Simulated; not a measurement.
# S4Tl3Ta, PBE: a self-consistent calculation at fixed positions

Program: an electronic-structure code (development build), plane waves with its own PAW datasets. The cell is a crystal's, with a point defect. It was generated, and needn't be a real material. It carries a charge of +1 e.

## Input

Lengths are in Å, energies in eV and positions fractional. Keys for the starting density, mixing and convergence are left out.

```yaml
crystal:
  lattice:
    - [-3.911232, 3.903914, 3.897152]
    - [3.924003, -3.919726, 3.925736]
    - [3.910068, 3.918562, -3.912965]
  atoms:
    - { symbol: S, position: [0.328884, 0.353382, 0.360684] }
    - { symbol: S, position: [0.652757, 0.000644, 0.00954] }
    - { symbol: S, position: [0.00459, 0.002677, 0.645226] }
    - { symbol: Tl, position: [0.001856, 0.642195, 0.005201] }
    - { symbol: Tl, position: [0.006454, 0.511824, 0.507311] }
    - { symbol: S, position: [0.501, 0.986778, 0.499265] }
    - { symbol: Tl, position: [0.514921, 0.505567, 0.003647] }
    - { symbol: Ta, position: [0.995366, 0.007346, 0.98618] }
kpoints:
  mp_grid: { grid: [3, 3, 3], shift: [0.0, 0.0, 0.5] }
magnetization:
  spin_polarized: false
scf:
  occupations: { method: fermi_dirac }
  lower_state_search: "off"
hamiltonian:
  pseudopotentials: { kind: paw }
  xc: pbe
total_charge: 1
basis:
  ecutwfc: 420
```

## Result

- Free energy: -47877.7810 eV per cell, -5984.7226 eV per atom (its zero depends on the PAW datasets)
- Energy extrapolated to zero smearing: -47877.6889 eV per cell
- Valence electrons: 75
- k-points at the start of the run: 14
- Spin: not polarised

Electrons near each atom are the smooth valence density's integral over a sphere (radii in Å: S 1.32, Tl 1.40, Ta 1.40). The spheres may overlap, only waves up to 11 Å⁻¹ are summed, and the values aren't ionic charges.

| Atom | Electrons |
|---|---|
| S 1 | 5.12 |
| S 2 | 5.15 |
| S 3 | 5.18 |
| Tl 4 | 11.25 |
| Tl 5 | 11.11 |
| S 6 | 4.78 |
| Tl 7 | 11.10 |
| Ta 8 | 11.19 |

Long-wave Fourier components of the smooth valence density, as the integral over the cell of the density times exp(-iG·r), in electrons:

| h k l | d, Å | Re | Im |
|---|---|---|---|
| 0 1 0 | 5.545 | -5.72 | 5.23 |
| 0 1 -1 | 5.543 | 5.18 | 2.75 |
| 1 -1 0 | 5.536 | 5.57 | -3.23 |
| 0 0 1 | 5.535 | 14.6 | 0.56 |
| 1 0 -1 | 5.527 | 3.14 | 1.26 |
| 1 0 0 | 5.520 | 15.6 | 0.34 |
| 1 -1 -1 | 3.917 | 16.6 | -4.44 |
| 1 1 -1 | 3.911 | 17.4 | 1.30 |
| 1 -1 1 | 3.911 | 17.6 | -3.34 |
| 1 -2 0 | 3.203 | 1.71 | 13.9 |
| 0 2 -1 | 3.202 | 2.13 | -13.0 |
| 1 -2 1 | 3.201 | -6.81 | 13.3 |
| 0 1 1 | 3.198 | 0.18 | 10.4 |
| 0 1 -2 | 3.197 | -9.90 | 9.15 |

This state isn't known to be the ground state.
